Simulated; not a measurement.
# PLiS4Zn, PBE: a self-consistent calculation at fixed positions

Program: an electronic-structure code (development build), plane waves with its own PAW datasets. The cell is strained, with displaced atoms. It was generated, and needn't be a real material.

## Input

Lengths are in Å, energies in eV and positions fractional. Keys for the starting density, mixing and convergence are left out.

```yaml
crystal:
  lattice:
    - [-0.068295, 5.645222, 0.017583]
    - [5.72816, -0.068295, 0.004657]
    - [2.826315, 2.774806, -4.319583]
  atoms:
    - { symbol: P, position: [0.743889, 0.25207, 0.489278] }
    - { symbol: Li, position: [0.506486, 0.505531, 0.98636] }
    - { symbol: S, position: [0.401962, 0.927899, 0.727926] }
    - { symbol: S, position: [0.081345, 0.138634, 0.269433] }
    - { symbol: S, position: [0.857119, 0.334984, 0.732126] }
    - { symbol: S, position: [0.670899, 0.595985, 0.250518] }
    - { symbol: Zn, position: [0.986405, 0.99288, 0.009933] }
kpoints:
  mp_grid: { grid: [4, 4, 4], shift: [0.5, 0.5, 0.5] }
magnetization:
  spin_polarized: false
scf:
  occupations: { method: gaussian, width: 0.0827 }
  lower_state_search: "off"
hamiltonian:
  pseudopotentials: { kind: paw }
  xc: pbe
basis:
  ecutwfc: 420
```

## Result

- Free energy: -7891.9811 eV per cell, -1127.4259 eV per atom (its zero depends on the PAW datasets)
- Energy extrapolated to zero smearing: -7891.9811 eV per cell
- Valence electrons: 44
- k-points at the start of the run: 32
- Spin: not polarised

Electrons near each atom are the smooth valence density's integral over a sphere (radii in Å: P 1.39, Li 1.40, S 1.32, Zn 1.40). The spheres may overlap, only waves up to 11 Å⁻¹ are summed, and the values aren't ionic charges.

| Atom | Electrons |
|---|---|
| P 1 | 5.76 |
| Li 2 | 2.93 |
| S 3 | 5.57 |
| S 4 | 5.50 |
| S 5 | 5.55 |
| S 6 | 5.64 |
| Zn 7 | 11.69 |

Long-wave Fourier components of the smooth valence density, as the integral over the cell of the density times exp(-iG·r), in electrons:

| h k l | d, Å | Re | Im |
|---|---|---|---|
| 0 1 0 | 4.781 | 8.67 | -5.32 |
| 0 1 1 | 4.773 | 8.01 | 5.85 |
| 1 0 0 | 4.742 | 8.52 | 6.62 |
| 1 0 1 | 4.715 | 8.63 | -5.23 |
| 0 0 1 | 4.331 | 7.54 | -0.63 |
| 1 -1 0 | 4.069 | 8.51 | -0.24 |
| 1 1 1 | 3.972 | 8.42 | 0.96 |
| 1 -1 -1 | 2.970 | 12.3 | 10.4 |
| 1 -1 1 | 2.961 | 11.9 | -9.69 |
| 1 1 0 | 2.936 | 11.5 | -8.60 |
| 1 1 2 | 2.919 | 11.2 | 9.99 |
| 0 2 1 | 2.864 | 2.83 | -0.02 |
| 2 0 1 | 2.822 | 2.66 | 1.09 |
| 0 1 -1 | 2.580 | 5.26 | 1.07 |

This state isn't known to be the ground state.
